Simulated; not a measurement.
# In3Er2Ge2, PBE: a self-consistent calculation at fixed positions

Program: an electronic-structure code (development build), plane waves with its own PAW datasets. The cell is a known structure type with other elements put in, then strained and with its atoms displaced. It was generated, and needn't be a real material.

## Input

Lengths are in Å, energies in eV and positions fractional. Keys for the starting density, mixing and convergence are left out.

```yaml
crystal:
  lattice:
    - [0.007399, 4.370005, 0.102974]
    - [5.413849, -2.175716, -0.154791]
    - [1.438889, -0.16324, -7.289232]
  atoms:
    - { symbol: In, position: [0.288132, 0.597464, 0.875586] }
    - { symbol: In, position: [0.684564, 0.35394, 0.14108] }
    - { symbol: Er, position: [0.592564, 0.212381, 0.683393] }
    - { symbol: Er, position: [0.401471, 0.777784, 0.309908] }
    - { symbol: Ge, position: [0.127036, 0.215126, 0.341614] }
    - { symbol: Ge, position: [0.852152, 0.796071, 0.617598] }
    - { symbol: In, position: [0.012676, 0.017409, 0.011026] }
kpoints:
  mp_grid: { grid: [5, 4, 3], shift: [0.5, 0.0, 0.0] }
magnetization:
  spin_polarized: false
scf:
  occupations: { method: fermi_dirac }
  lower_state_search: "off"
hamiltonian:
  pseudopotentials: { kind: paw }
  xc: pbe
basis:
  ecutwfc: 420
```

## Result

- Free energy: -49558.1352 eV per cell, -7079.7336 eV per atom (its zero depends on the PAW datasets)
- Energy extrapolated to zero smearing: -49557.5597 eV per cell
- Valence electrons: 111
- k-points at the start of the run: 31
- Spin: not polarised

Electrons near each atom are the smooth valence density's integral over a sphere (radii in Å: In 1.40, Er 1.40, Ge 1.40). The spheres may overlap, only waves up to 11 Å⁻¹ are summed, and the values aren't ionic charges.

| Atom | Electrons |
|---|---|
| In 1 | 11.44 |
| In 2 | 11.58 |
| Er 3 | 19.95 |
| Er 4 | 19.99 |
| Ge 5 | 12.99 |
| Ge 6 | 12.86 |
| In 7 | 11.51 |

Long-wave Fourier components of the smooth valence density, as its integral over the cell times exp(-iG·r), in electrons:

| h k l | d, Å | Re | Im |
|---|---|---|---|
| 0 0 1 | 7.255 | -4.99 | -4.09 |
| 0 1 0 | 5.295 | 9.22 | -3.40 |
| 0 1 1 | 4.789 | -1.56 | -4.28 |
| 1 0 0 | 4.055 | -10.2 | -0.82 |
| 1 -1 0 | 4.019 | -3.09 | 3.13 |
| 0 1 -1 | 3.900 | -10.7 | -2.68 |
| 1 -1 -1 | 3.715 | -15.9 | 1.68 |
| 0 0 2 | 3.627 | -19.0 | -2.85 |
| 1 0 1 | 3.599 | -10.3 | -5.34 |
| 1 0 -1 | 3.483 | 23.0 | -2.53 |
| 1 -1 1 | 3.345 | 16.0 | 0.63 |
| 0 1 2 | 3.342 | -9.92 | -0.30 |
| 1 -1 -2 | 2.875 | 54.4 | -0.69 |
| 1 1 0 | 2.762 | 18.8 | 1.82 |

This state isn't known to be the ground state.
